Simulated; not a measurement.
# Ge4Pd4, PBE: a self-consistent calculation at fixed positions

Program: an electronic-structure code (development build), plane waves with its own PAW datasets. The cell matches entry 1541126 of the Crystallography Open Database, at 1.034 times its volume per atom.

## Input

Lengths are in Å, energies in eV and positions fractional. Keys for the starting density, mixing and convergence are left out.

```yaml
crystal:
  lattice:
    - [5.846306, 0.0, 0.0]
    - [0.0, 3.519715, 0.0]
    - [0.0, 0.0, 6.328611]
  atoms:
    - { symbol: Ge, position: [0.19, 0.25, 0.575] }
    - { symbol: Ge, position: [0.31, 0.75, 0.075] }
    - { symbol: Ge, position: [0.69, 0.25, 0.925] }
    - { symbol: Ge, position: [0.81, 0.75, 0.425] }
    - { symbol: Pd, position: [0.005, 0.25, 0.188] }
    - { symbol: Pd, position: [0.495, 0.75, 0.688] }
    - { symbol: Pd, position: [0.505, 0.25, 0.312] }
    - { symbol: Pd, position: [0.995, 0.75, 0.812] }
kpoints:
  mp_grid: { grid: [3, 5, 3], shift: [0.5, 0.5, 0.0] }
magnetization:
  spin_polarized: false
scf:
  occupations: { method: fermi_dirac }
  lower_state_search: "off"
hamiltonian:
  pseudopotentials: { kind: paw }
  xc: pbe
basis:
  ecutwfc: 420
```

## Result

- Free energy: -45074.9767 eV per cell, -5634.3721 eV per atom (its zero depends on the PAW datasets)
- Energy extrapolated to zero smearing: -45074.9432 eV per cell
- Valence electrons: 128
- k-points at the start of the run: 12
- Spin: not polarised

Electrons near each atom are the smooth valence density's integral over a sphere (radii in Å: Ge 1.40, Pd 1.40). The spheres may overlap, only waves up to 11 Å⁻¹ are summed, and the values aren't ionic charges.

| Atom | Electrons |
|---|---|
| Ge 1 | 13.00 |
| Ge 2 | 13.00 |
| Ge 3 | 13.00 |
| Ge 4 | 13.00 |
| Pd 5 | 17.51 |
| Pd 6 | 17.51 |
| Pd 7 | 17.51 |
| Pd 8 | 17.51 |

Long-wave Fourier components of the smooth valence density, as its integral over the cell times exp(-iG·r), in electrons:

| h k l | d, Å | Re | Im |
|---|---|---|---|
| 1 0 1 | 4.294 | 6.94 | 0.00 |
| 1 0 -1 | 4.294 | 6.94 | 0.00 |
| 0 0 2 | 3.164 | -11.2 | 0.00 |
| 0 1 1 | 3.076 | -26.1 | 0.00 |
| 0 1 -1 | 3.076 | 26.1 | 0.00 |
| 2 0 0 | 2.923 | 17.8 | 0.00 |
| 1 0 2 | 2.783 | -28.6 | 0.00 |
| 1 0 -2 | 2.783 | 28.6 | 0.00 |
| 1 1 1 | 2.722 | 29.6 | 0.00 |
| 1 1 -1 | 2.722 | 29.6 | 0.00 |
| 1 -1 1 | 2.722 | -29.6 | 0.00 |
| 1 -1 -1 | 2.722 | -29.6 | 0.00 |
| 2 0 1 | 2.654 | 8.73 | 0.00 |
| 2 0 -1 | 2.654 | -8.73 | 0.00 |

This state isn't known to be the ground state.
